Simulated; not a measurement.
# O2Rb2Zn, PBE: a self-consistent calculation at fixed positions

Program: an electronic-structure code (development build), plane waves with its own PAW datasets. The cell is a known structure type with other elements put in, at an estimated volume. It was generated, and needn't be a real material.

## Input

Lengths are in Å, energies in eV and positions fractional. Keys for the starting density, mixing and convergence are left out.

```yaml
crystal:
  lattice:
    - [0.0, 3.952153, 0.0]
    - [3.952153, 0.0, 0.0]
    - [1.976076, 1.976076, -6.789473]
  atoms:
    - { symbol: O, position: [0.138, 0.138, 0.724] }
    - { symbol: O, position: [0.862, 0.862, 0.276] }
    - { symbol: Rb, position: [0.338, 0.338, 0.324] }
    - { symbol: Rb, position: [0.662, 0.662, 0.676] }
    - { symbol: Zn, position: [0.0, 0.0, 0.0] }
kpoints:
  mp_grid: { grid: [5, 5, 3], shift: [0.0, 0.0, 0.0] }
magnetization:
  spin_polarized: false
scf:
  occupations: { method: fermi_dirac, width: 0.044 }
  lower_state_search: "off"
hamiltonian:
  pseudopotentials: { kind: paw }
  xc: pbe
basis:
  ecutwfc: 420
```

## Result

- Free energy: -10989.5095 eV per cell, -2197.9019 eV per atom (its zero depends on the PAW datasets)
- Energy extrapolated to zero smearing: -10989.5095 eV per cell
- Valence electrons: 42
- k-points at the start of the run: 24
- Spin: not polarised

Electrons near each atom are the smooth valence density's integral over a sphere (radii in Å: O 0.95, Rb 1.40, Zn 1.40). The spheres may overlap, only waves up to 11 Å⁻¹ are summed, and the values aren't ionic charges.

| Atom | Electrons |
|---|---|
| O 1 | 5.56 |
| O 2 | 5.56 |
| Rb 3 | 7.52 |
| Rb 4 | 7.52 |
| Zn 5 | 11.64 |

Long-wave Fourier components of the smooth valence density, as the integral over the cell of the density times exp(-iG·r), in electrons:

| h k l | d, Å | Re | Im |
|---|---|---|---|
| 0 0 1 | 6.790 | 2.25 | 0.00 |
| 0 1 0 | 3.795 | 10.4 | 0.00 |
| 0 1 1 | 3.795 | 10.4 | 0.00 |
| 1 0 0 | 3.795 | 10.4 | 0.00 |
| 1 0 1 | 3.795 | 10.4 | 0.00 |
| 0 0 2 | 3.395 | -6.55 | 0.00 |
| 0 1 2 | 2.977 | 8.86 | 0.00 |
| 0 1 -1 | 2.977 | 8.86 | 0.00 |
| 1 0 2 | 2.977 | 8.86 | 0.00 |
| 1 0 -1 | 2.977 | 8.86 | 0.00 |
| 1 1 1 | 2.795 | 24.2 | 0.00 |
| 1 -1 0 | 2.795 | 24.2 | 0.00 |
| 1 1 0 | 2.584 | 3.37 | 0.00 |
| 1 1 2 | 2.584 | 3.37 | 0.00 |

This state isn't known to be the ground state.
